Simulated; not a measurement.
# GeMg2, r2SCAN: a self-consistent calculation at fixed positions

Program: an electronic-structure code (development build), plane waves with its own PAW datasets. The cell is a known structure type with other elements put in, then strained and with its atoms displaced. It was generated, and needn't be a real material.

## Input

Lengths are in Å, energies in eV and positions fractional. Keys for the starting density, mixing and convergence are left out.

```yaml
crystal:
  lattice:
    - [-0.072861, 3.145661, 3.163863]
    - [3.085233, 0.015702, 3.0753]
    - [3.083826, 3.05569, 0.017109]
  atoms:
    - { symbol: Ge, position: [0.005376, 0.94716, 0.030201] }
    - { symbol: Mg, position: [0.223088, 0.355311, 0.203426] }
    - { symbol: Mg, position: [0.710506, 0.818178, 0.717939] }
kpoints:
  mp_grid: { grid: [5, 5, 5], shift: [0.5, 0.5, 0.0] }
magnetization:
  spin_polarized: false
scf:
  occupations: { method: fermi_dirac }
  lower_state_search: "off"
hamiltonian:
  pseudopotentials: { kind: paw }
  xc: r2scan
basis:
  ecutwfc: 500
```

## Result

- Free energy: -8155.2899 eV per cell, -2718.4300 eV per atom (its zero depends on the PAW datasets)
- Energy extrapolated to zero smearing: -8155.2881 eV per cell
- Valence electrons: 34
- k-points at the start of the run: 63
- Spin: not polarised

Electrons near each atom are the smooth valence density's integral over a sphere (radii in Å: Ge 1.40, Mg 1.40). The spheres may overlap, only waves up to 11 Å⁻¹ are summed, and the values aren't ionic charges.

| Atom | Electrons |
|---|---|
| Ge 1 | 13.39 |
| Mg 2 | 9.26 |
| Mg 3 | 9.09 |

Long-wave Fourier components of the smooth valence density, as the integral over the cell of the density times exp(-iG·r), in electrons:

| h k l | d, Å | Re | Im |
|---|---|---|---|
| 1 0 0 | 3.686 | 10.4 | -0.50 |
| 1 1 1 | 3.573 | 12.4 | 1.02 |
| 0 1 0 | 3.549 | 8.62 | 4.51 |
| 0 0 1 | 3.546 | 11.2 | -1.87 |
| 0 1 1 | 3.120 | -3.80 | 5.66 |
| 1 1 0 | 3.109 | -3.85 | 7.66 |
| 1 0 1 | 3.091 | -3.16 | -8.55 |
| 2 1 1 | 2.230 | 19.9 | 2.03 |
| 1 0 -1 | 2.227 | 19.9 | 0.75 |
| 1 -1 0 | 2.222 | 16.1 | 5.51 |
| 1 2 1 | 2.178 | 16.4 | -3.67 |
| 1 1 2 | 2.171 | 19.6 | 1.26 |
| 0 1 -1 | 2.156 | 14.9 | -4.62 |
| 1 -1 -1 | 1.909 | 6.47 | -1.43 |

This state isn't known to be the ground state.
